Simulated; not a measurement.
# Li4Ge2Zr, PBEsol: a self-consistent calculation at fixed positions

Program: an electronic-structure code (development build), plane waves with its own PAW datasets. The cell is strained, with displaced atoms. It was generated, and needn't be a real material.

## Input

Lengths are in Å, energies in eV and positions fractional. Keys for the starting density, mixing and convergence are left out.

```yaml
crystal:
  lattice:
    - [4.660645, 0.04953, -0.05402]
    - [-2.287428, 3.996656, -0.047035]
    - [-2.385371, 1.20595, 6.100968]
  atoms:
    - { symbol: Li, position: [0.803241, 0.215262, 0.363197] }
    - { symbol: Li, position: [0.218438, 0.784744, 0.661223] }
    - { symbol: Li, position: [0.951078, 0.06869, 0.791357] }
    - { symbol: Li, position: [0.083252, 0.939164, 0.229684] }
    - { symbol: Ge, position: [0.640449, 0.393318, 0.89389] }
    - { symbol: Ge, position: [0.378225, 0.658455, 0.082492] }
    - { symbol: Zr, position: [0.510458, 0.482943, 0.509488] }
kpoints:
  mp_grid: { grid: [5, 5, 3], shift: [0.0, 0.5, 0.5] }
magnetization:
  spin_polarized: false
scf:
  occupations: { method: cold, width: 0.0119 }
  lower_state_search: "off"
hamiltonian:
  pseudopotentials: { kind: paw }
  xc: pbesol
basis:
  ecutwfc: 420
```

## Result

- Free energy: -13446.6512 eV per cell, -1920.9502 eV per atom (its zero depends on the PAW datasets)
- Energy extrapolated to zero smearing: -13446.6512 eV per cell
- Valence electrons: 52
- k-points at the start of the run: 38
- Spin: not polarised

Electrons near each atom are the smooth valence density's integral over a sphere (radii in Å: Li 1.40, Ge 1.40, Zr 1.40). The spheres may overlap, only waves up to 11 Å⁻¹ are summed, and the values aren't ionic charges.

| Atom | Electrons |
|---|---|
| Li 1 | 2.85 |
| Li 2 | 2.97 |
| Li 3 | 2.81 |
| Li 4 | 2.74 |
| Ge 5 | 13.03 |
| Ge 6 | 12.87 |
| Zr 7 | 10.23 |

Long-wave Fourier components of the smooth valence density, as its integral over the cell times exp(-iG·r), in electrons:

| h k l | d, Å | Re | Im |
|---|---|---|---|
| 0 0 1 | 6.094 | 8.79 | 2.34 |
| 0 1 0 | 3.955 | -17.5 | 1.52 |
| 1 0 0 | 3.939 | -17.7 | 0.88 |
| 1 -1 -1 | 3.904 | -17.2 | 0.39 |
| 1 0 -1 | 3.769 | 2.55 | 0.27 |
| 1 -1 0 | 3.659 | 4.42 | -1.41 |
| 0 1 1 | 3.631 | 2.60 | 0.67 |
| 0 1 -1 | 3.074 | -11.0 | 5.64 |
| 0 0 2 | 3.047 | 8.37 | 1.00 |
| 1 -1 -2 | 3.010 | -11.4 | 0.69 |
| 1 0 1 | 2.983 | -11.6 | -1.22 |
| 1 0 -2 | 2.772 | 2.86 | -1.72 |
| 1 -1 1 | 2.696 | 4.69 | 2.60 |
| 0 1 2 | 2.657 | 3.28 | -0.08 |

This state isn't known to be the ground state.
